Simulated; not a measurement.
# FK, r2SCAN: a self-consistent calculation at fixed positions

Program: an electronic-structure code (development build), plane waves with its own PAW datasets. The system is an isolated atom, molecule or cluster in a periodic box.

## Input

Lengths are in Å, energies in eV and positions fractional. Keys for the starting density, mixing and convergence are left out.

```yaml
crystal:
  lattice:
    - [13.807699, 0.0, 0.0]
    - [0.0, 13.927055, 0.0]
    - [0.0, 0.0, 11.999961]
  atoms:
    - { symbol: F, position: [0.749947, 0.900936, 0.583274] }
    - { symbol: K, position: [0.600171, 0.740052, 0.657] }
kpoints:
  mp_grid: { grid: [1, 1, 1], shift: [0.0, 0.0, 0.0] }
magnetization:
  spin_polarized: false
scf:
  occupations: { method: fermi_dirac }
  lower_state_search: "off"
hamiltonian:
  pseudopotentials: { kind: paw }
  xc: r2scan
basis:
  ecutwfc: 500
```

## Result

- Free energy: -2351.4783 eV per cell, -1175.7392 eV per atom (its zero depends on the PAW datasets)
- Energy extrapolated to zero smearing: -2351.4783 eV per cell
- Valence electrons: 16
- k-points at the start of the run: 1
- Spin: not polarised

Electrons near each atom are the smooth valence density's integral over a sphere (radii in Å: F 0.96, K 1.40). The spheres may overlap, only waves up to 11 Å⁻¹ are summed, and the values aren't ionic charges.

| Atom | Electrons |
|---|---|
| F 1 | 6.63 |
| K 2 | 7.76 |

Long-wave Fourier components of the smooth valence density, as its integral over the cell times exp(-iG·r), in electrons:

| h k l | d, Å | Re | Im |
|---|---|---|---|
| 0 1 0 | 13.927 | 5.80 | 12.4 |
| 1 0 0 | 13.808 | -6.42 | 12.4 |
| 0 0 1 | 12.000 | -11.0 | 10.4 |
| 1 1 0 | 9.805 | -8.64 | -0.35 |
| 1 -1 0 | 9.805 | 9.37 | 12.1 |
| 0 1 1 | 9.091 | -13.7 | -5.39 |
| 0 1 -1 | 9.091 | 3.56 | -10.7 |
| 1 0 1 | 9.057 | -4.11 | -14.2 |
| 1 0 -1 | 9.057 | 11.0 | -3.86 |
| 1 1 1 | 7.593 | 8.28 | -7.26 |
| 1 1 -1 | 7.593 | 3.75 | 3.83 |
| 1 -1 1 | 7.593 | -14.2 | -2.25 |
| 1 -1 -1 | 7.593 | 1.45 | -14.6 |
| 0 2 0 | 6.963 | -5.03 | 6.05 |

This state isn't known to be the ground state.
